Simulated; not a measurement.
# Y2Li2F8, a composed functional: a self-consistent calculation at fixed positions

Program: an electronic-structure code (development build), plane waves with its own PAW datasets. The cell is a slab in vacuum. It was generated, and needn't be a real material.

## Input

Lengths are in Å, energies in eV and positions fractional. Keys for the starting density, mixing and convergence are left out.

```yaml
crystal:
  lattice:
    - [5.324852, 0.0, 0.0]
    - [0.047215, -5.310323, 0.0]
    - [0.0, 0.0, 21.55080116]
  atoms:
    - { symbol: "Y", position: [0.157025, 0.852407, 0.56121533] }
    - { symbol: "Y", position: [0.139251, 0.36399, 0.43396906] }
    - { symbol: Li, position: [0.646232, 0.340163, 0.56534373] }
    - { symbol: Li, position: [0.648448, 0.886634, 0.43386388] }
    - { symbol: F, position: [0.877693, 0.498788, 0.53310823] }
    - { symbol: F, position: [0.459354, 0.119066, 0.39441689] }
    - { symbol: F, position: [0.372367, 0.210091, 0.52830423] }
    - { symbol: F, position: [0.778946, 0.614097, 0.3962488] }
    - { symbol: F, position: [0.370563, 0.707864, 0.46749639] }
    - { symbol: F, position: [0.772553, 0.09738, 0.60558311] }
    - { symbol: F, position: [0.889618, 0.001889, 0.47368383] }
    - { symbol: F, position: [0.488505, 0.596594, 0.59828452] }
kpoints:
  mp_grid: { grid: [4, 4, 1], shift: [0.0, 0.5, 0.0] }
magnetization:
  spin_polarized: false
scf:
  occupations: { method: cold, width: 0.2671 }
  lower_state_search: "off"
hamiltonian:
  pseudopotentials: { kind: paw }
  xc: { exchange: rpbe, correlation: lyp }
efield:
  axis: 3
  dipole_correction: true
  amplitude: 0.131
basis:
  ecutwfc: 420
```

## Result

- Free energy: -14630.1746 eV per cell, -1219.1812 eV per atom (its zero depends on the PAW datasets)
- Energy extrapolated to zero smearing: -14630.1746 eV per cell
- Valence electrons: 84
- k-points at the start of the run: 8
- Spin: not polarised

Electrons near each atom are the smooth valence density's integral over a sphere (radii in Å: Y 1.40, Li 1.40, F 0.96). The spheres may overlap, only waves up to 11 Å⁻¹ are summed, and the values aren't ionic charges.

| Atom | Electrons |
|---|---|
| Y 1 | 8.50 |
| Y 2 | 8.51 |
| Li 3 | 5.83 |
| Li 4 | 4.95 |
| F 5 | 6.71 |
| F 6 | 6.68 |
| F 7 | 6.71 |
| F 8 | 6.67 |
| F 9 | 6.71 |
| F 10 | 6.67 |
| F 11 | 6.72 |
| F 12 | 6.68 |

Long-wave Fourier components of the smooth valence density, as the integral over the cell of the density times exp(-iG·r), in electrons:

| h k l | d, Å | Re | Im |
|---|---|---|---|
| 0 0 1 | 21.551 | -74.8 | -0.37 |
| 0 0 2 | 10.775 | 50.8 | 0.34 |
| 0 0 3 | 7.184 | -21.1 | 0.24 |
| 0 0 4 | 5.388 | -4.18 | -1.14 |
| 1 0 0 | 5.325 | -3.84 | 1.70 |
| 0 1 0 | 5.310 | -0.21 | -0.42 |
| 1 0 1 | 5.169 | 0.95 | -0.25 |
| 1 0 -1 | 5.169 | 3.40 | 0.09 |
| 0 1 1 | 5.156 | -0.48 | 1.15 |
| 0 1 -1 | 5.156 | 0.98 | -0.75 |
| 1 0 2 | 4.774 | 3.84 | -3.39 |
| 1 0 -2 | 4.774 | 0.07 | -4.33 |
| 0 1 2 | 4.763 | 0.76 | -0.91 |
| 0 1 -2 | 4.763 | -1.27 | 1.51 |

This state isn't known to be the ground state.
